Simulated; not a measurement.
# IrNSi2Sm, PBEsol: a self-consistent calculation at fixed positions

Program: an electronic-structure code (development build), plane waves with its own PAW datasets. The cell is a crystal's, with a point defect. It was generated, and needn't be a real material.

## Input

Lengths are in Å, energies in eV and positions fractional. Keys for the starting density, mixing and convergence are left out.

```yaml
crystal:
  lattice:
    - [0.00135, 3.918821, -0.004363]
    - [3.96959, 0.00135, 0.004058]
    - [1.980468, 1.965464, -4.843128]
  atoms:
    - { symbol: Ir, position: [0.742098, 0.325979, 0.47891], spin: 1, spin_axis: [0.35433, 0.35164, -0.86649] }
    - { symbol: "N", position: [0.246122, 0.721533, 0.540318] }
    - { symbol: Si, position: [0.305679, 0.378401, 0.196586] }
    - { symbol: Si, position: [0.683643, 0.720753, 0.748578] }
    - { symbol: Sm, position: [0.033037, 0.996949, 0.009107], spin: -5, spin_axis: [0.35433, 0.35164, -0.86649] }
kpoints:
  mp_grid: { grid: [5, 5, 4], shift: [0.0, 0.0, 0.0] }
magnetization:
  noncollinear: true
  spin_orbit: false
scf:
  occupations: { method: gaussian, width: 0.0207 }
hamiltonian:
  pseudopotentials: { kind: paw }
  xc: pbesol
basis:
  ecutwfc: 420
```

## Result

- Free energy: -21564.0472 eV per cell, -4312.8094 eV per atom (its zero depends on the PAW datasets)
- Energy extrapolated to zero smearing: -21564.0460 eV per cell
- Valence electrons: 46
- k-points at the start of the run: 51
- Spin: spinor wavefunctions
- Total spin moment of the cell: about (-2.1, -2.1, 5.1) μB

Electrons near each atom are the smooth valence density's integral over a sphere (radii in Å: Ir 1.40, N 1.02, Si 1.40, Sm 1.40). The spheres may overlap, only waves up to 11 Å⁻¹ are summed, and the values aren't ionic charges. The spin moments are the program's own, under a smooth weight round each atom that overlaps its neighbours', so an atom can show some of a neighbour's spin and they needn't add up to the total.

| Atom | Electrons | Spin moment (x, y, z), μB |
|---|---|---|
| Ir 1 | 16.33 | 0.00, 0.00, 0.01 |
| N 2 | 4.48 | 0.00, 0.00, 0.01 |
| Si 3 | 4.00 | -0.04, -0.04, 0.09 |
| Si 4 | 3.88 | -0.01, -0.01, 0.04 |
| Sm 5 | 14.03 | -1.84, -1.82, 4.50 |

Long-wave Fourier components of the smooth valence density, as its integral over the cell times exp(-iG·r), in electrons:

| h k l | d, Å | Re | Im |
|---|---|---|---|
| 0 0 1 | 4.843 | -4.67 | -1.35 |
| 0 1 0 | 3.676 | 2.79 | -6.12 |
| 0 1 1 | 3.670 | 10.8 | 7.45 |
| 1 0 1 | 3.636 | 9.66 | -11.3 |
| 1 0 0 | 3.630 | 8.39 | 5.71 |
| 1 1 1 | 2.790 | -3.10 | 0.84 |
| 1 -1 0 | 2.788 | -1.70 | -5.32 |
| 0 1 -1 | 2.507 | 13.6 | 4.20 |
| 0 1 2 | 2.502 | 6.46 | -5.90 |
| 1 0 2 | 2.495 | 2.96 | 2.89 |
| 1 0 -1 | 2.489 | 6.34 | -6.44 |
| 0 0 2 | 2.421 | 15.8 | -0.27 |
| 1 -1 1 | 2.419 | 15.3 | 1.88 |
| 1 1 2 | 2.417 | 17.4 | -4.01 |

This state isn't known to be the ground state. An open f shell has many self-consistent states, and a run often ends in a higher one.
